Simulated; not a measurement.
# NiRh2Si2, a composed functional: a self-consistent calculation at fixed positions

Program: an electronic-structure code (development build), plane waves with its own PAW datasets. The cell is a known structure type with other elements put in, then strained and with its atoms displaced. It was generated, and needn't be a real material.

## Input

Lengths are in Å, energies in eV and positions fractional. Keys for the starting density, mixing and convergence are left out.

```yaml
crystal:
  lattice:
    - [-0.021441, 3.781732, -0.006563]
    - [3.853715, -0.021441, 0.00854]
    - [1.905618, 1.888229, -4.66963]
  atoms:
    - { symbol: Ni, position: [0.929918, 0.961106, 0.013549] }
    - { symbol: Rh, position: [0.794968, 0.301467, 0.512966] }
    - { symbol: Rh, position: [0.246522, 0.721183, 0.519034] }
    - { symbol: Si, position: [0.341093, 0.347754, 0.273351] }
    - { symbol: Si, position: [0.606538, 0.641255, 0.770131] }
kpoints:
  mp_grid: { grid: [5, 5, 4], shift: [0.0, 0.5, 0.5] }
magnetization:
  spin_polarized: false
scf:
  occupations: { method: fermi_dirac }
  lower_state_search: "off"
hamiltonian:
  pseudopotentials: { kind: paw }
  xc: { exchange: slater, correlation: lyp }
basis:
  ecutwfc: 420
```

## Result

- Free energy: -19384.8117 eV per cell, -3876.9623 eV per atom (its zero depends on the PAW datasets)
- Energy extrapolated to zero smearing: -19384.7865 eV per cell
- Valence electrons: 60
- k-points at the start of the run: 50
- Spin: not polarised

Electrons near each atom are the smooth valence density's integral over a sphere (radii in Å: Ni 1.38, Rh 1.40, Si 1.40). The spheres may overlap, only waves up to 11 Å⁻¹ are summed, and the values aren't ionic charges.

| Atom | Electrons |
|---|---|
| Ni 1 | 17.29 |
| Rh 2 | 17.17 |
| Rh 3 | 17.09 |
| Si 4 | 4.79 |
| Si 5 | 4.41 |

Long-wave Fourier components of the smooth valence density, as its integral over the cell times exp(-iG·r), in electrons:

| h k l | d, Å | Re | Im |
|---|---|---|---|
| 0 0 1 | 4.671 | -11.9 | 1.44 |
| 0 1 0 | 3.568 | 6.17 | 3.92 |
| 0 1 1 | 3.557 | 17.4 | 1.64 |
| 1 0 1 | 3.509 | 8.20 | 5.75 |
| 1 0 0 | 3.501 | 14.7 | 5.39 |
| 1 -1 0 | 2.714 | -5.22 | 3.93 |
| 1 1 1 | 2.684 | -5.04 | 12.8 |
| 0 1 -1 | 2.427 | 16.9 | 4.21 |
| 0 1 2 | 2.417 | 9.15 | 1.73 |
| 1 0 2 | 2.408 | 14.1 | 2.57 |
| 1 0 -1 | 2.400 | 8.11 | 6.36 |
| 1 -1 1 | 2.353 | 28.0 | -1.35 |
| 1 -1 -1 | 2.341 | 27.7 | 3.90 |
| 0 0 2 | 2.335 | 27.1 | -5.07 |

This state isn't known to be the ground state.
